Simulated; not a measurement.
# B4Hg2Se6, a composed functional: a self-consistent calculation at fixed positions

Program: an electronic-structure code (development build), plane waves with its own PAW datasets. The cell is a known structure type with other elements put in, at an estimated volume. It was generated, and needn't be a real material.

## Input

Lengths are in Å, energies in eV and positions fractional. Keys for the starting density, mixing and convergence are left out.

```yaml
crystal:
  lattice:
    - [6.985783, 0.0, 0.0]
    - [0.0, 6.985783, 0.0]
    - [0.0, 0.0, 5.034666]
  atoms:
    - { symbol: B, position: [0.0, 0.0, 0.0] }
    - { symbol: B, position: [0.5, 0.0, 0.0] }
    - { symbol: B, position: [0.0, 0.5, 0.0] }
    - { symbol: B, position: [0.5, 0.5, 0.0] }
    - { symbol: Hg, position: [0.33333, 0.66667, 0.3507] }
    - { symbol: Hg, position: [0.66667, 0.33333, 0.6493] }
    - { symbol: Se, position: [0.8196, 0.1804, 0.2492] }
    - { symbol: Se, position: [0.8196, 0.6392, 0.2492] }
    - { symbol: Se, position: [0.3608, 0.1804, 0.2492] }
    - { symbol: Se, position: [0.1804, 0.8196, 0.7508] }
    - { symbol: Se, position: [0.6392, 0.8196, 0.7508] }
    - { symbol: Se, position: [0.1804, 0.3608, 0.7508] }
kpoints:
  mp_grid: { grid: [3, 3, 4], shift: [0.0, 0.0, 0.0] }
magnetization:
  spin_polarized: false
scf:
  occupations: { method: fermi_dirac, width: 0.0733 }
  lower_state_search: "off"
hamiltonian:
  pseudopotentials: { kind: paw }
  xc: { exchange: b88, correlation: pbe }
basis:
  ecutwfc: 420
```

## Result

- Free energy: -61207.9137 eV per cell, -5100.6595 eV per atom (its zero depends on the PAW datasets)
- Energy extrapolated to zero smearing: -61207.8653 eV per cell
- Valence electrons: 148
- k-points at the start of the run: 14
- Spin: not polarised

Electrons near each atom are the smooth valence density's integral over a sphere (radii in Å: B 1.15, Hg 1.40, Se 1.40). The spheres may overlap, only waves up to 11 Å⁻¹ are summed, and the values aren't ionic charges.

| Atom | Electrons |
|---|---|
| B 1 | 2.19 |
| B 2 | 2.48 |
| B 3 | 2.48 |
| B 4 | 2.17 |
| Hg 5 | 18.59 |
| Hg 6 | 18.59 |
| Se 7 | 14.98 |
| Se 8 | 14.97 |
| Se 9 | 14.97 |
| Se 10 | 14.98 |
| Se 11 | 14.97 |
| Se 12 | 14.97 |

Long-wave Fourier components of the smooth valence density, as its integral over the cell times exp(-iG·r), in electrons:

| h k l | d, Å | Re | Im |
|---|---|---|---|
| 0 1 0 | 6.986 | -12.0 | 0.00 |
| 1 0 0 | 6.986 | -12.0 | 0.00 |
| 0 0 1 | 5.035 | -10.6 | 0.00 |
| 1 1 0 | 4.940 | 7.63 | 0.00 |
| 1 -1 0 | 4.940 | -10.9 | 0.00 |
| 0 1 1 | 4.084 | 3.61 | 0.00 |
| 0 1 -1 | 4.084 | 14.2 | 0.00 |
| 1 0 1 | 4.084 | 14.2 | 0.00 |
| 1 0 -1 | 4.084 | 3.61 | 0.00 |
| 1 1 1 | 3.526 | -16.7 | 0.00 |
| 1 1 -1 | 3.526 | -16.7 | 0.00 |
| 1 -1 1 | 3.526 | 3.16 | 0.00 |
| 1 -1 -1 | 3.526 | 13.6 | 0.00 |
| 0 2 0 | 3.493 | -42.3 | 0.00 |

This state isn't known to be the ground state.
